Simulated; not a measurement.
# Pb8Pt2, PBE: a self-consistent calculation at fixed positions

Program: an electronic-structure code (development build), plane waves with its own PAW datasets. The cell is disordered. It was generated, and needn't be a real material.

## Input

Lengths are in Å, energies in eV and positions fractional. Keys for the starting density, mixing and convergence are left out.

```yaml
crystal:
  lattice:
    - [6.717014, -1.389753, -0.757496]
    - [-0.309144, 6.368079, 0.949345]
    - [1.567131, -0.414858, 6.377777]
  atoms:
    - { symbol: Pb, position: [0.601169, 0.016945, 0.996628] }
    - { symbol: Pb, position: [0.87375, 0.552224, 0.041865] }
    - { symbol: Pb, position: [0.246584, 0.251079, 0.527479] }
    - { symbol: Pb, position: [0.162306, 0.109365, 0.101404] }
    - { symbol: Pb, position: [0.155046, 0.68606, 0.359719] }
    - { symbol: Pb, position: [0.676577, 0.182724, 0.413984] }
    - { symbol: Pb, position: [0.491601, 0.488653, 0.839117] }
    - { symbol: Pb, position: [0.86653, 0.86741, 0.654451] }
    - { symbol: Pt, position: [0.26081, 0.818961, 0.770173] }
    - { symbol: Pt, position: [0.581229, 0.660926, 0.375818] }
kpoints:
  mp_grid: { grid: [3, 3, 3], shift: [0.5, 0.0, 0.0] }
magnetization:
  spin_polarized: false
scf:
  occupations: { method: fermi_dirac }
  lower_state_search: "off"
hamiltonian:
  pseudopotentials: { kind: paw }
  xc: pbe
basis:
  ecutwfc: 420
```

## Result

- Free energy: -120295.6530 eV per cell, -12029.5653 eV per atom (its zero depends on the PAW datasets)
- Energy extrapolated to zero smearing: -120295.5670 eV per cell
- Valence electrons: 148
- k-points at the start of the run: 14
- Spin: not polarised

Electrons near each atom are the smooth valence density's integral over a sphere (radii in Å: Pb 1.40, Pt 1.40). The spheres may overlap, only waves up to 11 Å⁻¹ are summed, and the values aren't ionic charges.

| Atom | Electrons |
|---|---|
| Pb 1 | 12.01 |
| Pb 2 | 12.02 |
| Pb 3 | 12.06 |
| Pb 4 | 12.01 |
| Pb 5 | 12.02 |
| Pb 6 | 11.97 |
| Pb 7 | 12.05 |
| Pb 8 | 12.09 |
| Pt 9 | 16.80 |
| Pt 10 | 16.78 |

Long-wave Fourier components of the smooth valence density, as its integral over the cell times exp(-iG·r), in electrons:

| h k l | d, Å | Re | Im |
|---|---|---|---|
| 1 0 0 | 6.572 | -12.4 | -5.68 |
| 0 0 1 | 6.478 | -6.31 | 1.35 |
| 0 1 0 | 6.183 | 4.23 | 19.2 |
| 1 -1 0 | 5.286 | 6.57 | -8.52 |
| 1 0 1 | 5.040 | 12.6 | -0.13 |
| 0 1 1 | 4.741 | -5.88 | 4.71 |
| 1 0 -1 | 4.279 | -7.14 | 4.64 |
| 0 1 -1 | 4.245 | 11.4 | -9.71 |
| 1 -1 1 | 4.170 | -7.21 | -5.70 |
| 1 -1 -1 | 4.024 | -14.2 | -14.6 |
| 1 1 0 | 3.990 | 5.79 | -1.31 |
| 1 1 1 | 3.688 | -16.5 | 0.23 |
| 2 -1 0 | 3.302 | -11.8 | -15.5 |
| 2 0 0 | 3.286 | -15.8 | -20.8 |

This state isn't known to be the ground state.
